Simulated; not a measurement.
# Ba2Zr2F12, a composed functional: a self-consistent calculation at fixed positions

Program: an electronic-structure code (development build), plane waves with its own PAW datasets. The cell is disordered. It was generated, and needn't be a real material.

## Input

Lengths are in Å, energies in eV and positions fractional. Keys for the starting density, mixing and convergence are left out.

```yaml
crystal:
  lattice:
    - [6.483186, -0.609714, -0.172163]
    - [0.683067, 6.473753, 1.343729]
    - [0.598402, -0.61664, 5.828679]
  atoms:
    - { symbol: Ba, position: [0.830101, 0.430393, 0.84909] }
    - { symbol: Ba, position: [0.432672, 0.442111, 0.382688] }
    - { symbol: Zr, position: [0.835787, 0.823112, 0.371105] }
    - { symbol: Zr, position: [0.488843, 0.006275, 0.80848] }
    - { symbol: F, position: [0.133953, 0.126563, 0.445047] }
    - { symbol: F, position: [0.963618, 0.816583, 0.947141] }
    - { symbol: F, position: [0.266448, 0.401276, 0.847031] }
    - { symbol: F, position: [0.4878, 0.022081, 0.318928] }
    - { symbol: F, position: [0.225487, 0.788214, 0.527568] }
    - { symbol: F, position: [0.186784, 0.969549, 0.194781] }
    - { symbol: F, position: [0.281241, 0.67732, 0.813319] }
    - { symbol: F, position: [0.794317, 0.207745, 0.329493] }
    - { symbol: F, position: [0.164544, 0.712277, 0.144389] }
    - { symbol: F, position: [0.096648, 0.958969, 0.701109] }
    - { symbol: F, position: [0.038794, 0.320292, 0.249647] }
    - { symbol: F, position: [0.13113, 0.131713, 0.948847] }
kpoints:
  mp_grid: { grid: [3, 3, 3], shift: [0.0, 0.0, 0.5] }
magnetization:
  spin_polarized: false
scf:
  occupations: { method: gaussian, width: 0.1207 }
  lower_state_search: "off"
hamiltonian:
  pseudopotentials: { kind: paw }
  xc: { exchange: r2scan, correlation: pbesol }
basis:
  ecutwfc: 500
```

## Result

- Free energy: -30065.8324 eV per cell, -1879.1145 eV per atom (its zero depends on the PAW datasets)
- Energy extrapolated to zero smearing: -30065.7852 eV per cell
- Valence electrons: 128
- k-points at the start of the run: 14
- Spin: not polarised

Electrons near each atom are the smooth valence density's integral over a sphere (radii in Å: Ba 1.40, Zr 1.40, F 0.96). The spheres may overlap, only waves up to 11 Å⁻¹ are summed, and the values aren't ionic charges.

| Atom | Electrons |
|---|---|
| Ba 1 | 7.28 |
| Ba 2 | 7.30 |
| Zr 3 | 9.41 |
| Zr 4 | 9.49 |
| F 5 | 6.60 |
| F 6 | 6.66 |
| F 7 | 6.65 |
| F 8 | 6.67 |
| F 9 | 6.67 |
| F 10 | 6.60 |
| F 11 | 6.62 |
| F 12 | 6.70 |
| F 13 | 6.66 |
| F 14 | 6.62 |
| F 15 | 6.67 |
| F 16 | 6.64 |

Long-wave Fourier components of the smooth valence density, as its integral over the cell times exp(-iG·r), in electrons:

| h k l | d, Å | Re | Im |
|---|---|---|---|
| 0 1 0 | 6.608 | 22.3 | 3.72 |
| 1 0 0 | 6.491 | 19.8 | -28.6 |
| 0 0 1 | 5.836 | 0.27 | -6.07 |
| 1 -1 0 | 4.638 | -2.57 | -8.16 |
| 0 1 1 | 4.630 | -12.6 | -3.50 |
| 1 1 0 | 4.622 | 10.4 | -2.46 |
| 1 0 1 | 4.535 | 15.5 | -12.1 |
| 1 0 -1 | 4.168 | -1.06 | 0.20 |
| 0 1 -1 | 4.156 | 0.89 | 6.18 |
| 1 1 1 | 3.890 | -5.91 | 1.89 |
| 1 -1 -1 | 3.659 | -5.12 | -2.13 |
| 1 -1 1 | 3.604 | -0.44 | -2.36 |
| 1 1 -1 | 3.405 | -3.50 | 1.27 |
| 0 2 0 | 3.304 | -1.50 | 8.89 |

This state isn't known to be the ground state.
